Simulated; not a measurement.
# S6P2Hg2, a composed functional: a self-consistent calculation at fixed positions

Program: an electronic-structure code (development build), plane waves with its own PAW datasets. The cell matches entry 1537461 of the Crystallography Open Database, at 1.020 times its volume per atom.

## Input

Lengths are in Å, energies in eV and positions fractional. Keys for the starting density, mixing and convergence are left out.

```yaml
crystal:
  lattice:
    - [6.293007, 0.0, 0.0]
    - [-3.070216, 5.504771, 0.0]
    - [-1.93974, -1.970279, 6.618428]
  atoms:
    - { symbol: S, position: [0.0761, 0.3345, 0.1901] }
    - { symbol: S, position: [0.9239, 0.6655, 0.8099] }
    - { symbol: S, position: [0.2883, 0.2543, 0.7368] }
    - { symbol: S, position: [0.7117, 0.7457, 0.2632] }
    - { symbol: S, position: [0.5024, 0.1401, 0.2804] }
    - { symbol: S, position: [0.4976, 0.8599, 0.7196] }
    - { symbol: P, position: [0.4546, 0.4375, 0.3312] }
    - { symbol: P, position: [0.5454, 0.5625, 0.6688] }
    - { symbol: Hg, position: [0.8822, 0.2511, 0.661] }
    - { symbol: Hg, position: [0.1178, 0.7489, 0.339] }
kpoints:
  mp_grid: { grid: [4, 4, 3], shift: [0.0, 0.0, 0.0] }
magnetization:
  spin_polarized: false
scf:
  occupations: { method: tetrahedron }
  lower_state_search: "off"
hamiltonian:
  pseudopotentials: { kind: paw }
  xc: { exchange: pbe, correlation: vwn5 }
basis:
  ecutwfc: 420
```

## Result

- Free energy: -34875.7890 eV per cell, -3487.5789 eV per atom (its zero depends on the PAW datasets)
- Valence electrons: 86
- k-points at the start of the run: 26
- Spin: not polarised

Electrons near each atom are the smooth valence density's integral over a sphere (radii in Å: S 1.32, P 1.39, Hg 1.40). The spheres may overlap, only waves up to 11 Å⁻¹ are summed, and the values aren't ionic charges.

| Atom | Electrons |
|---|---|
| S 1 | 5.44 |
| S 2 | 5.44 |
| S 3 | 5.46 |
| S 4 | 5.46 |
| S 5 | 5.43 |
| S 6 | 5.43 |
| P 7 | 5.40 |
| P 8 | 5.40 |
| Hg 9 | 18.55 |
| Hg 10 | 18.55 |

Long-wave Fourier components of the smooth valence density, as the integral over the cell of the density times exp(-iG·r), in electrons:

| h k l | d, Å | Re | Im |
|---|---|---|---|
| 0 0 1 | 6.618 | -21.8 | 0.00 |
| 1 -1 0 | 5.402 | -13.5 | 0.00 |
| 0 1 0 | 5.276 | -5.68 | 0.00 |
| 1 0 0 | 5.101 | 15.0 | 0.00 |
| 1 0 -1 | 5.050 | 10.5 | 0.00 |
| 0 1 -1 | 4.856 | -20.3 | 0.00 |
| 1 -1 -1 | 4.411 | 25.6 | 0.00 |
| 1 -1 1 | 3.991 | -7.77 | 0.00 |
| 0 1 1 | 3.649 | 18.8 | 0.00 |
| 1 0 1 | 3.465 | -18.8 | 0.00 |
| 1 0 -2 | 3.417 | -18.2 | 0.00 |
| 0 0 2 | 3.309 | -29.7 | 0.00 |
| 0 1 -2 | 3.252 | 26.2 | 0.00 |
| 1 1 -1 | 3.180 | -30.0 | 0.00 |

This state isn't known to be the ground state.
